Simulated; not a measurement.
# BiRb2NdF6, r2SCAN: a self-consistent calculation at fixed positions

Program: an electronic-structure code (development build), plane waves with its own PAW datasets. The cell is a known structure type with other elements put in, at an estimated volume. It was generated, and needn't be a real material.

## Input

Lengths are in Å, energies in eV and positions fractional. Keys for the starting density, mixing and convergence are left out.

```yaml
crystal:
  lattice:
    - [0.0, 4.62365, 4.62365]
    - [4.62365, 0.0, 4.62365]
    - [4.62365, 4.62365, 0.0]
  atoms:
    - { symbol: Bi, position: [0.0, 0.0, 0.0] }
    - { symbol: Rb, position: [0.25, 0.25, 0.25] }
    - { symbol: Rb, position: [0.75, 0.75, 0.75] }
    - { symbol: Nd, position: [0.5, 0.5, 0.5] }
    - { symbol: F, position: [0.76, 0.24, 0.24] }
    - { symbol: F, position: [0.24, 0.76, 0.24] }
    - { symbol: F, position: [0.24, 0.76, 0.76] }
    - { symbol: F, position: [0.76, 0.24, 0.76] }
    - { symbol: F, position: [0.24, 0.24, 0.76] }
    - { symbol: F, position: [0.76, 0.76, 0.24] }
kpoints:
  mp_grid: { grid: [4, 4, 4], shift: [0.0, 0.0, 0.0] }
magnetization:
  spin_polarized: false
scf:
  occupations: { method: gaussian, width: 0.1516 }
  lower_state_search: standard
hamiltonian:
  pseudopotentials: { kind: paw }
  xc: r2scan
basis:
  ecutwfc: 500
```

## Result

- Free energy: -31176.6069 eV per cell, -3117.6607 eV per atom (its zero depends on the PAW datasets)
- Energy extrapolated to zero smearing: -31176.4874 eV per cell
- Valence electrons: 89
- k-points at the start of the run: 36 (the crystal's symmetry wasn't imposed)
- Spin: not polarised

Electrons near each atom are the smooth valence density's integral over a sphere (radii in Å: Bi 1.40, Rb 1.40, Nd 1.40, F 0.96). The spheres may overlap, only waves up to 11 Å⁻¹ are summed, and the values aren't ionic charges.

| Atom | Electrons |
|---|---|
| Bi 1 | 12.81 |
| Rb 2 | 7.46 |
| Rb 3 | 7.46 |
| Nd 4 | 11.60 |
| F 5 | 6.74 |
| F 6 | 6.74 |
| F 7 | 6.74 |
| F 8 | 6.74 |
| F 9 | 6.74 |
| F 10 | 6.74 |

Long-wave Fourier components of the smooth valence density, as its integral over the cell times exp(-iG·r), in electrons:

| h k l | d, Å | Re | Im |
|---|---|---|---|
| 0 0 1 | 5.339 | 3.64 | 0.00 |
| 0 1 0 | 5.339 | 3.62 | 0.00 |
| 1 0 0 | 5.339 | 3.64 | 0.00 |
| 1 1 1 | 5.339 | 3.64 | 0.00 |
| 0 1 1 | 4.624 | 21.2 | 0.00 |
| 1 0 1 | 4.624 | 21.2 | 0.00 |
| 1 1 0 | 4.624 | 21.2 | 0.00 |
| 1 2 1 | 3.269 | 13.8 | 0.00 |
| 2 1 1 | 3.269 | 13.7 | 0.00 |
| 0 1 -1 | 3.269 | 13.8 | 0.00 |
| 1 0 -1 | 3.269 | 13.7 | 0.00 |
| 1 1 2 | 3.269 | 13.7 | 0.00 |
| 1 -1 0 | 3.269 | 13.8 | 0.00 |
| 1 1 -1 | 2.788 | 0.48 | 0.00 |

This state isn't known to be the ground state.
